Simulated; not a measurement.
# Ag4Gd2In2, PBE +U: a self-consistent calculation at fixed positions

Program: an electronic-structure code (development build), plane waves with its own PAW datasets. The cell is a known structure type with other elements put in, at an estimated volume. It was generated, and needn't be a real material.

## Input

Lengths are in Å, energies in eV and positions fractional. Keys for the starting density, mixing and convergence are left out.

```yaml
crystal:
  lattice:
    - [3.46991278, 6.93982556, 3.46991278]
    - [3.46991278, 0.0, 3.46991278]
    - [-3.46991278, 0.0, 3.46991278]
  atoms:
    - { symbol: Ag, position: [0.25, 0.25, 0.0] }
    - { symbol: Ag, position: [0.75, 0.25, 0.5] }
    - { symbol: Ag, position: [0.25, 0.75, 0.5] }
    - { symbol: Ag, position: [0.75, 0.75, 0.0] }
    - { symbol: Gd, position: [0.0, 0.5, 0.5], spin: 7.0 }
    - { symbol: Gd, position: [0.5, 0.5, 0.0], spin: -7.0 }
    - { symbol: In, position: [0.0, 0.0, 0.0] }
    - { symbol: In, position: [0.5, 0.0, 0.5] }
kpoints:
  mp_grid: { grid: [3, 5, 4], shift: [0.5, 0.0, 0.0] }
magnetization:
  spin_polarized: true
scf:
  occupations: { method: fermi_dirac }
hamiltonian:
  pseudopotentials: { kind: paw }
  xc: pbe
  hubbard: { projectors: atomic, sites: [{ species: Gd, l: f, u_eff: 2.92 }] }
basis:
  ecutwfc: 420
```

## Result

- Free energy: -60224.9364 eV per cell, -7528.1171 eV per atom (its zero depends on the PAW datasets)
- Energy extrapolated to zero smearing: -60224.8919 eV per cell
- Valence electrons: 138
- k-points at the start of the run: 24
- Spin: collinear
- Total spin moment of the cell: about 0.0 μB

Electrons near each atom are the smooth valence density's integral over a sphere (radii in Å: Ag 1.40, Gd 1.40, In 1.40). The spheres may overlap, only waves up to 11 Å⁻¹ are summed, and the values aren't ionic charges. The spin moments are the program's own, from other spheres that don't overlap.

| Atom | Electrons | Spin moment, μB |
|---|---|---|
| Ag 1 | 18.15 | 0.00 |
| Ag 2 | 18.15 | 0.00 |
| Ag 3 | 18.15 | 0.00 |
| Ag 4 | 18.15 | 0.00 |
| Gd 5 | 15.74 | 7.09 |
| Gd 6 | 15.74 | -7.09 |
| In 7 | 11.50 | 0.00 |
| In 8 | 11.50 | 0.00 |

Long-wave Fourier components of the smooth valence density, as its integral over the cell times exp(-iG·r), in electrons:

| h k l | d, Å | Re | Im |
|---|---|---|---|
| 1 0 -1 | 4.007 | -6.81 | 0.00 |
| 2 1 0 | 4.007 | -6.82 | 0.00 |
| 1 0 1 | 4.007 | -6.81 | 0.00 |
| 0 1 0 | 4.007 | -6.82 | 0.00 |
| 1 1 1 | 3.470 | -15.3 | 0.00 |
| 1 1 -1 | 3.470 | -15.3 | 0.00 |
| 2 0 0 | 3.470 | -15.3 | 0.00 |
| 0 0 2 | 2.454 | 71.6 | 0.00 |
| 1 -1 -1 | 2.454 | 71.6 | 0.00 |
| 3 1 -1 | 2.454 | 71.6 | 0.00 |
| 1 -1 1 | 2.454 | 71.6 | 0.00 |
| 2 2 0 | 2.454 | 71.6 | 0.00 |
| 3 1 1 | 2.454 | 71.6 | 0.00 |
| 2 1 -2 | 2.092 | -3.84 | 0.00 |

This state isn't known to be the ground state.
